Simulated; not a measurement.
# EuBAl2Co2, PBE: a self-consistent calculation at fixed positions

Program: an electronic-structure code (development build), plane waves with its own PAW datasets. The cell is a known structure type with other elements put in, at an estimated volume. It was generated, and needn't be a real material.

## Input

Lengths are in Å, energies in eV and positions fractional. Keys for the starting density, mixing and convergence are left out.

```yaml
crystal:
  lattice:
    - [4.121074, 0.0, 0.0]
    - [0.0, 4.121074, 0.0]
    - [0.0, 0.0, 5.541061]
  atoms:
    - { symbol: Eu, position: [0.0, 0.0, 0.5] }
    - { symbol: B, position: [0.0, 0.0, 0.0] }
    - { symbol: Al, position: [0.5, 0.5, 0.2537] }
    - { symbol: Al, position: [0.5, 0.5, 0.7463] }
    - { symbol: Co, position: [0.0, 0.5, 0.0] }
    - { symbol: Co, position: [0.5, 0.0, 0.0] }
kpoints:
  mp_grid: { grid: [5, 5, 3], shift: [0.5, 0.5, 0.5] }
magnetization:
  spin_polarized: false
scf:
  occupations: { method: fermi_dirac }
  lower_state_search: "off"
hamiltonian:
  pseudopotentials: { kind: paw }
  xc: pbe
basis:
  ecutwfc: 420
```

## Result

- Free energy: -20245.5227 eV per cell, -3374.2538 eV per atom (its zero depends on the PAW datasets)
- Energy extrapolated to zero smearing: -20245.0369 eV per cell
- Valence electrons: 60
- k-points at the start of the run: 12
- Spin: not polarised

Electrons near each atom are the smooth valence density's integral over a sphere (radii in Å: Eu 1.40, B 1.15, Al 1.40, Co 1.39). The spheres may overlap, only waves up to 11 Å⁻¹ are summed, and the values aren't ionic charges.

| Atom | Electrons |
|---|---|
| Eu 1 | 14.77 |
| B 2 | 2.79 |
| Al 3 | 2.26 |
| Al 4 | 2.26 |
| Co 5 | 16.92 |
| Co 6 | 16.92 |

Long-wave Fourier components of the smooth valence density, as its integral over the cell times exp(-iG·r), in electrons:

| h k l | d, Å | Re | Im |
|---|---|---|---|
| 0 0 1 | 5.541 | 19.3 | 0.00 |
| 0 1 0 | 4.121 | 11.6 | 0.00 |
| 1 0 0 | 4.121 | 11.6 | 0.00 |
| 0 1 1 | 3.307 | -8.82 | 0.00 |
| 0 1 -1 | 3.307 | -8.82 | 0.00 |
| 1 0 1 | 3.307 | -8.82 | 0.00 |
| 1 0 -1 | 3.307 | -8.82 | 0.00 |
| 1 1 0 | 2.914 | -13.4 | 0.00 |
| 1 -1 0 | 2.914 | -13.4 | 0.00 |
| 0 0 2 | 2.771 | 33.4 | 0.00 |
| 1 1 1 | 2.579 | -30.3 | 0.00 |
| 1 1 -1 | 2.579 | -30.3 | 0.00 |
| 1 -1 1 | 2.579 | -30.3 | 0.00 |
| 1 -1 -1 | 2.579 | -30.3 | 0.00 |

This state isn't known to be the ground state.
